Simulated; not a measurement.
# Y2O8Br2, r2SCAN: a self-consistent calculation at fixed positions

Program: an electronic-structure code (development build), plane waves with its own PAW datasets. The cell is a known structure type with other elements put in, at an estimated volume. It was generated, and needn't be a real material.

## Input

Lengths are in Å, energies in eV and positions fractional. Keys for the starting density, mixing and convergence are left out.

```yaml
crystal:
  lattice:
    - [5.664568, 0.0, 0.0]
    - [0.0, 5.828154, 0.0]
    - [-0.613875, 0.0, 5.430041]
  atoms:
    - { symbol: "Y", position: [0.25, 0.7658, 0.0] }
    - { symbol: "Y", position: [0.75, 0.2342, 0.0] }
    - { symbol: O, position: [0.489, 0.434, 0.268] }
    - { symbol: O, position: [0.011, 0.434, 0.732] }
    - { symbol: O, position: [0.511, 0.566, 0.732] }
    - { symbol: O, position: [0.989, 0.566, 0.268] }
    - { symbol: Br, position: [0.25, 0.3056, 0.5] }
    - { symbol: Br, position: [0.75, 0.6944, 0.5] }
    - { symbol: O, position: [0.102, 0.084, 0.252] }
    - { symbol: O, position: [0.398, 0.084, 0.748] }
    - { symbol: O, position: [0.898, 0.916, 0.748] }
    - { symbol: O, position: [0.602, 0.916, 0.252] }
kpoints:
  mp_grid: { grid: [3, 3, 4], shift: [0.0, 0.5, 0.5] }
magnetization:
  spin_polarized: false
scf:
  occupations: { method: fermi_dirac, width: 0.0328 }
  lower_state_search: "off"
hamiltonian:
  pseudopotentials: { kind: paw }
  xc: r2scan
basis:
  ecutwfc: 500
```

## Result

- Free energy: -17845.5796 eV per cell, -1487.1316 eV per atom (its zero depends on the PAW datasets)
- Energy extrapolated to zero smearing: -17845.5796 eV per cell
- Valence electrons: 84
- k-points at the start of the run: 12
- Spin: not polarised

Electrons near each atom are the smooth valence density's integral over a sphere (radii in Å: Y 1.40, O 0.95, Br 1.40). The spheres may overlap, only waves up to 11 Å⁻¹ are summed, and the values aren't ionic charges.

| Atom | Electrons |
|---|---|
| Y 1 | 8.57 |
| Y 2 | 8.57 |
| O 3 | 5.54 |
| O 4 | 5.54 |
| O 5 | 5.54 |
| O 6 | 5.54 |
| Br 7 | 6.02 |
| Br 8 | 6.02 |
| O 9 | 5.55 |
| O 10 | 5.55 |
| O 11 | 5.55 |
| O 12 | 5.55 |

Long-wave Fourier components of the smooth valence density, as its integral over the cell times exp(-iG·r), in electrons:

| h k l | d, Å | Re | Im |
|---|---|---|---|
| 0 1 0 | 5.828 | -2.99 | 0.00 |
| 0 0 1 | 5.430 | 3.66 | 0.00 |
| 1 1 0 | 4.049 | -0.45 | 0.00 |
| 1 -1 0 | 4.049 | 0.45 | 0.00 |
| 0 1 1 | 3.973 | 5.71 | 0.00 |
| 0 1 -1 | 3.973 | 5.71 | 0.00 |
| 1 1 -1 | 3.379 | 17.4 | 0.00 |
| 1 -1 -1 | 3.379 | -17.4 | 0.00 |
| 1 1 1 | 3.127 | 15.7 | 0.00 |
| 1 -1 1 | 3.127 | -15.7 | 0.00 |
| 0 2 0 | 2.914 | 7.10 | 0.00 |
| 2 0 0 | 2.814 | 7.86 | 0.00 |
| 0 0 2 | 2.715 | -19.6 | 0.00 |
| 2 0 -1 | 2.622 | 6.15 | 0.00 |

This state isn't known to be the ground state.
